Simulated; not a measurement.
# F2La2S2, r2SCAN: a self-consistent calculation at fixed positions

Program: an electronic-structure code (development build), plane waves with its own PAW datasets. The cell is a slab in vacuum. It was generated, and needn't be a real material.

## Input

Lengths are in Å, energies in eV and positions fractional. Keys for the starting density, mixing and convergence are left out.

```yaml
crystal:
  lattice:
    - [6.739069, 0.0, 0.0]
    - [0.060603, -4.023233, 0.0]
    - [0.0, 0.0, 14.920889]
  atoms:
    - { symbol: F, position: [0.001629, 0.22896, 0.200056] }
    - { symbol: F, position: [0.021831, 0.710737, 0.058098] }
    - { symbol: La, position: [0.261463, 0.274071, 0.068782] }
    - { symbol: La, position: [0.784427, 0.722323, 0.205652] }
    - { symbol: S, position: [0.63635, 0.234625, 0.074475] }
    - { symbol: S, position: [0.35065, 0.756002, 0.205332] }
kpoints:
  mp_grid: { grid: [3, 5, 1], shift: [0.0, 0.0, 0.0] }
magnetization:
  spin_polarized: false
scf:
  occupations: { method: fermi_dirac }
  lower_state_search: "off"
hamiltonian:
  pseudopotentials: { kind: paw }
  xc: r2scan
basis:
  ecutwfc: 500
```

## Result

- Free energy: -15970.8921 eV per cell, -2661.8154 eV per atom (its zero depends on the PAW datasets)
- Energy extrapolated to zero smearing: -15970.8921 eV per cell
- Valence electrons: 48
- k-points at the start of the run: 8
- Spin: not polarised

Electrons near each atom are the smooth valence density's integral over a sphere (radii in Å: F 0.96, La 1.40, S 1.32). The spheres may overlap, only waves up to 11 Å⁻¹ are summed, and the values aren't ionic charges.

| Atom | Electrons |
|---|---|
| F 1 | 6.72 |
| F 2 | 6.71 |
| La 3 | 8.22 |
| La 4 | 8.06 |
| S 5 | 5.41 |
| S 6 | 5.30 |

Long-wave Fourier components of the smooth valence density, as the integral over the cell of the density times exp(-iG·r), in electrons:

| h k l | d, Å | Re | Im |
|---|---|---|---|
| 0 0 1 | 14.921 | 27.9 | -31.8 |
| 0 0 2 | 7.460 | -3.59 | -27.6 |
| 1 0 0 | 6.738 | 7.93 | -1.54 |
| 1 0 1 | 6.141 | 5.61 | -8.99 |
| 1 0 -1 | 6.141 | 3.16 | 2.20 |
| 1 0 2 | 5.001 | -2.97 | -10.1 |
| 1 0 -2 | 5.001 | 0.01 | -0.93 |
| 0 0 3 | 4.974 | -8.47 | -5.67 |
| 0 1 0 | 4.023 | -2.09 | -0.17 |
| 1 0 3 | 4.002 | -7.10 | -2.91 |
| 1 0 -3 | 4.002 | 3.37 | -3.85 |
| 0 1 1 | 3.885 | -0.61 | -1.42 |
| 0 1 -1 | 3.885 | -3.10 | -2.96 |
| 0 0 4 | 3.730 | 4.61 | -0.98 |

This state isn't known to be the ground state.
